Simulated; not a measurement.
# Pt2Ba2, a composed functional: a self-consistent calculation at fixed positions

Program: an electronic-structure code (development build), plane waves with its own PAW datasets. The cell is strained, with displaced atoms. It was generated, and needn't be a real material.

## Input

Lengths are in Å, energies in eV and positions fractional. Keys for the starting density, mixing and convergence are left out.

```yaml
crystal:
  lattice:
    - [2.526336, 4.339793, 0.188673]
    - [-2.517273, 4.334561, 0.158427]
    - [0.032417, 0.214783, 5.665254]
  atoms:
    - { symbol: Pt, position: [0.048692, 0.993107, 0.999459] }
    - { symbol: Pt, position: [0.023312, 0.004109, 0.487314] }
    - { symbol: Ba, position: [0.291931, 0.349001, 0.21681] }
    - { symbol: Ba, position: [0.660123, 0.676668, 0.720124] }
kpoints:
  mp_grid: { grid: [4, 4, 3], shift: [0.0, 0.5, 0.5] }
magnetization:
  spin_polarized: false
scf:
  occupations: { method: fermi_dirac }
  lower_state_search: "off"
hamiltonian:
  pseudopotentials: { kind: paw }
  xc:
    exchange: { pbe: { weight: 1.0, kappa: 1.195, mu: 0.1524 } }
    correlation: pbesol
basis:
  ecutwfc: 420
```

## Result

- Free energy: -36666.6958 eV per cell, -9166.6739 eV per atom (its zero depends on the PAW datasets)
- Energy extrapolated to zero smearing: -36666.6679 eV per cell
- Valence electrons: 56
- k-points at the start of the run: 24
- Spin: not polarised

Electrons near each atom are the smooth valence density's integral over a sphere (radii in Å: Pt 1.40, Ba 1.40). The spheres may overlap, only waves up to 11 Å⁻¹ are summed, and the values aren't ionic charges.

| Atom | Electrons |
|---|---|
| Pt 1 | 16.96 |
| Pt 2 | 16.94 |
| Ba 3 | 7.45 |
| Ba 4 | 7.42 |

Long-wave Fourier components of the smooth valence density, as the integral over the cell of the density times exp(-iG·r), in electrons:

| h k l | d, Å | Re | Im |
|---|---|---|---|
| 0 0 1 | 5.652 | 0.19 | -1.16 |
| 1 0 0 | 4.360 | 23.0 | -7.06 |
| 0 1 0 | 4.355 | 22.4 | 0.72 |
| 1 1 0 | 4.327 | 21.0 | -6.57 |
| 1 1 1 | 3.573 | 6.75 | -0.14 |
| 1 0 1 | 3.538 | -8.30 | -5.68 |
| 0 1 1 | 3.499 | -7.54 | -0.96 |
| 0 1 -1 | 3.402 | 7.00 | -0.21 |
| 1 0 -1 | 3.373 | 7.34 | -1.39 |
| 1 1 -1 | 3.314 | -6.69 | 0.72 |
| 0 0 2 | 2.826 | 14.7 | -0.69 |
| 1 -1 0 | 2.522 | 21.7 | -3.10 |
| 2 1 0 | 2.506 | 20.2 | -6.60 |
| 1 2 0 | 2.503 | 21.8 | -3.73 |

This state isn't known to be the ground state.
